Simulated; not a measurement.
# Zr4In2Ge4, a composed functional: a self-consistent calculation at fixed positions

Program: an electronic-structure code (development build), plane waves with its own PAW datasets. The cell is a known structure type with other elements put in, then strained and with its atoms displaced. It was generated, and needn't be a real material.

## Input

Lengths are in Å, energies in eV and positions fractional. Keys for the starting density, mixing and convergence are left out.

```yaml
crystal:
  lattice:
    - [6.827723, 0.044545, -0.018405]
    - [0.044545, 7.02363, 0.041294]
    - [-0.010606, 0.023797, 3.871284]
  atoms:
    - { symbol: Zr, position: [0.177412, 0.678992, 0.497469] }
    - { symbol: Zr, position: [0.31355, 0.181697, 0.528995] }
    - { symbol: Zr, position: [0.787814, 0.300584, 0.519433] }
    - { symbol: Zr, position: [0.700742, 0.814718, 0.504979] }
    - { symbol: In, position: [0.991895, 0.001702, 0.005499] }
    - { symbol: In, position: [0.477098, 0.502896, 0.004818] }
    - { symbol: Ge, position: [0.363027, 0.867602, 0.003562] }
    - { symbol: Ge, position: [0.126738, 0.360162, 0.000206] }
    - { symbol: Ge, position: [0.65368, 0.153587, 0.970972] }
    - { symbol: Ge, position: [0.881151, 0.638597, 0.035567] }
kpoints:
  mp_grid: { grid: [3, 3, 5], shift: [0.5, 0.5, 0.5] }
magnetization:
  spin_polarized: false
scf:
  occupations: { method: fermi_dirac }
  lower_state_search: "off"
hamiltonian:
  pseudopotentials: { kind: paw }
  xc: { exchange: r2scan, correlation: pbesol }
basis:
  ecutwfc: 500
```

## Result

- Free energy: -45284.4277 eV per cell, -4528.4428 eV per atom (its zero depends on the PAW datasets)
- Energy extrapolated to zero smearing: -45284.3068 eV per cell
- Valence electrons: 130
- k-points at the start of the run: 23
- Spin: not polarised

Electrons near each atom are the smooth valence density's integral over a sphere (radii in Å: Zr 1.40, In 1.40, Ge 1.40). The spheres may overlap, only waves up to 11 Å⁻¹ are summed, and the values aren't ionic charges.

| Atom | Electrons |
|---|---|
| Zr 1 | 10.12 |
| Zr 2 | 10.10 |
| Zr 3 | 10.35 |
| Zr 4 | 10.11 |
| In 5 | 11.76 |
| In 6 | 11.70 |
| Ge 7 | 13.32 |
| Ge 8 | 13.42 |
| Ge 9 | 13.67 |
| Ge 10 | 13.43 |

Long-wave Fourier components of the smooth valence density, as its integral over the cell times exp(-iG·r), in electrons:

| h k l | d, Å | Re | Im |
|---|---|---|---|
| 0 1 0 | 7.023 | 0.20 | -1.46 |
| 1 0 0 | 6.827 | 2.65 | 0.43 |
| 1 1 0 | 4.927 | -2.18 | 4.53 |
| 1 -1 0 | 4.864 | -6.67 | 0.35 |
| 0 0 1 | 3.871 | 31.6 | 1.15 |
| 0 2 0 | 3.511 | -10.9 | -1.41 |
| 2 0 0 | 3.414 | -8.93 | 2.45 |
| 0 1 1 | 3.408 | 4.59 | 2.04 |
| 1 0 -1 | 3.376 | 2.43 | 1.46 |
| 0 1 -1 | 3.373 | -6.08 | -3.51 |
| 1 0 1 | 3.359 | 2.07 | -4.65 |
| 1 2 0 | 3.139 | 12.5 | -6.77 |
| 1 -2 0 | 3.106 | -12.4 | -2.26 |
| 2 1 0 | 3.086 | -19.5 | 5.26 |

This state isn't known to be the ground state.
